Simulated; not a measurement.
# Eu3NIn, a composed functional: a self-consistent calculation at fixed positions

Program: an electronic-structure code (development build), plane waves with its own PAW datasets. The cell is a known structure type with other elements put in, at an estimated volume. It was generated, and needn't be a real material.

## Input

Lengths are in Å, energies in eV and positions fractional. Keys for the starting density, mixing and convergence are left out.

```yaml
crystal:
  lattice:
    - [5.12852495, 0.0, 0.0]
    - [0.0, 5.12852495, 0.0]
    - [0.0, 0.0, 5.12852495]
  atoms:
    - { symbol: Eu, position: [0.5, 0.5, 0.0], spin: 7.0 }
    - { symbol: Eu, position: [0.0, 0.5, 0.5], spin: 7.0 }
    - { symbol: Eu, position: [0.5, 0.0, 0.5], spin: 7.0 }
    - { symbol: "N", position: [0.5, 0.5, 0.5] }
    - { symbol: In, position: [0.0, 0.0, 0.0] }
kpoints:
  mp_grid: { grid: [2, 2, 2], shift: [0, 0, 0] }
magnetization:
  spin_polarized: true
scf:
  occupations: { method: fermi_dirac }
hamiltonian:
  pseudopotentials: { kind: paw }
  xc:
    exchange: pbe
    correlation: pbe
    exx: { coeff: 0.264, omega: 0.3 }
basis:
  ecutwfc: 420
```

## Result

The hybrid ran on the mesh above. Its free energy and density were then corrected to a 4×4×4 mesh, by adding the change that a PBE run showed between the two meshes.

- Free energy: -32295.2903 eV per cell, -6459.0581 eV per atom (its zero depends on the PAW datasets)
- Valence electrons: 69
- k-points at the start of the run: 4
- Spin: collinear
- Total spin moment of the cell: about 22.2 μB

Electrons near each atom are the smooth valence density's integral over a sphere (radii in Å: Eu 1.40, N 1.02, In 1.40). The spheres may overlap, only waves up to 11 Å⁻¹ are summed, and the values aren't ionic charges. The spin moments are the program's own, from other spheres that don't overlap.

| Atom | Electrons | Spin moment, μB |
|---|---|---|
| Eu 1 | 14.88 | 6.81 |
| Eu 2 | 14.88 | 6.81 |
| Eu 3 | 14.88 | 6.81 |
| N 4 | 4.76 | -0.33 |
| In 5 | 11.44 | 0.51 |

Long-wave Fourier components of the smooth valence density, as the integral over the cell of the density times exp(-iG·r), in electrons:

| h k l | d, Å | Re | Im |
|---|---|---|---|
| 0 0 1 | 5.128 | -7.62 | 0.00 |
| 0 1 0 | 5.128 | -7.62 | 0.00 |
| 1 0 0 | 5.128 | -7.62 | 0.00 |
| 0 1 1 | 3.626 | 1.60 | 0.00 |
| 0 1 -1 | 3.626 | 1.60 | 0.00 |
| 1 0 1 | 3.626 | 1.60 | 0.00 |
| 1 0 -1 | 3.626 | 1.60 | 0.00 |
| 1 1 0 | 3.626 | 1.60 | 0.00 |
| 1 -1 0 | 3.626 | 1.60 | 0.00 |
| 1 1 1 | 2.961 | 32.9 | 0.00 |
| 1 1 -1 | 2.961 | 32.9 | 0.00 |
| 1 -1 1 | 2.961 | 32.9 | 0.00 |
| 1 -1 -1 | 2.961 | 32.9 | 0.00 |
| 0 0 2 | 2.564 | 34.8 | 0.00 |

This state isn't known to be the ground state. The atoms' spin moments are those before the correction to the finer mesh.
